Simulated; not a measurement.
# Tl2Au6Rb4, r2SCAN: a self-consistent calculation at fixed positions

Program: an electronic-structure code (development build), plane waves with its own PAW datasets. The cell is strained, with displaced atoms. It was generated, and needn't be a real material.

## Input

Lengths are in Å, energies in eV and positions fractional. Keys for the starting density, mixing and convergence are left out.

```yaml
crystal:
  lattice:
    - [5.465133, 0.043359, 0.07629]
    - [0.051647, 6.809505, -0.037962]
    - [0.121918, -0.050931, 8.788674]
  atoms:
    - { symbol: Tl, position: [0.255519, 0.495743, 0.566484] }
    - { symbol: Tl, position: [0.76965, 0.482907, 0.414977] }
    - { symbol: Au, position: [0.215441, 0.192759, 0.780731] }
    - { symbol: Au, position: [0.265032, 0.769961, 0.781829] }
    - { symbol: Au, position: [0.743359, 0.790579, 0.207837] }
    - { symbol: Au, position: [0.76171, 0.189582, 0.237103] }
    - { symbol: Au, position: [0.022044, 0.013543, 0.980853] }
    - { symbol: Au, position: [0.493271, 0.007021, 0.994549] }
    - { symbol: Rb, position: [0.230896, 0.025254, 0.365347] }
    - { symbol: Rb, position: [0.781737, 0.989824, 0.629142] }
    - { symbol: Rb, position: [0.243322, 0.512172, 0.130163] }
    - { symbol: Rb, position: [0.72277, 0.515292, 0.853805] }
kpoints:
  mp_grid: { grid: [4, 3, 2], shift: [0.5, 0.5, 0.5] }
magnetization:
  spin_polarized: false
scf:
  occupations: { method: gaussian, width: 0.0104 }
  lower_state_search: "off"
hamiltonian:
  pseudopotentials: { kind: paw }
  xc: r2scan
basis:
  ecutwfc: 500
```

## Result

- Free energy: -115012.4619 eV per cell, -9584.3718 eV per atom (its zero depends on the PAW datasets)
- Energy extrapolated to zero smearing: -115012.4619 eV per cell
- Valence electrons: 176
- k-points at the start of the run: 12
- Spin: not polarised

Electrons near each atom are the smooth valence density's integral over a sphere (radii in Å: Tl 1.40, Au 1.40, Rb 1.40). The spheres may overlap, only waves up to 11 Å⁻¹ are summed, and the values aren't ionic charges.

| Atom | Electrons |
|---|---|
| Tl 1 | 11.39 |
| Tl 2 | 11.44 |
| Au 3 | 18.06 |
| Au 4 | 17.97 |
| Au 5 | 17.90 |
| Au 6 | 17.98 |
| Au 7 | 18.10 |
| Au 8 | 17.94 |
| Rb 9 | 7.51 |
| Rb 10 | 7.50 |
| Rb 11 | 7.48 |
| Rb 12 | 7.49 |

Long-wave Fourier components of the smooth valence density, as its integral over the cell times exp(-iG·r), in electrons:

| h k l | d, Å | Re | Im |
|---|---|---|---|
| 0 0 1 | 8.786 | 27.1 | 1.86 |
| 0 1 0 | 6.809 | 30.6 | -1.52 |
| 1 0 0 | 5.463 | 4.57 | -2.78 |
| 0 1 -1 | 5.412 | 38.5 | 2.85 |
| 0 1 1 | 5.351 | 33.9 | 4.14 |
| 1 0 1 | 4.699 | 48.6 | -2.28 |
| 1 0 -1 | 4.582 | -53.2 | -4.62 |
| 0 0 2 | 4.393 | -18.1 | 7.16 |
| 1 1 0 | 4.294 | 2.43 | -7.06 |
| 1 -1 0 | 4.229 | 3.15 | 6.66 |
| 1 1 1 | 3.880 | 7.90 | -0.25 |
| 1 -1 1 | 3.854 | 7.08 | 2.28 |
| 1 1 -1 | 3.836 | -12.7 | -8.07 |
| 1 -1 -1 | 3.768 | -3.09 | -4.49 |

This state isn't known to be the ground state.
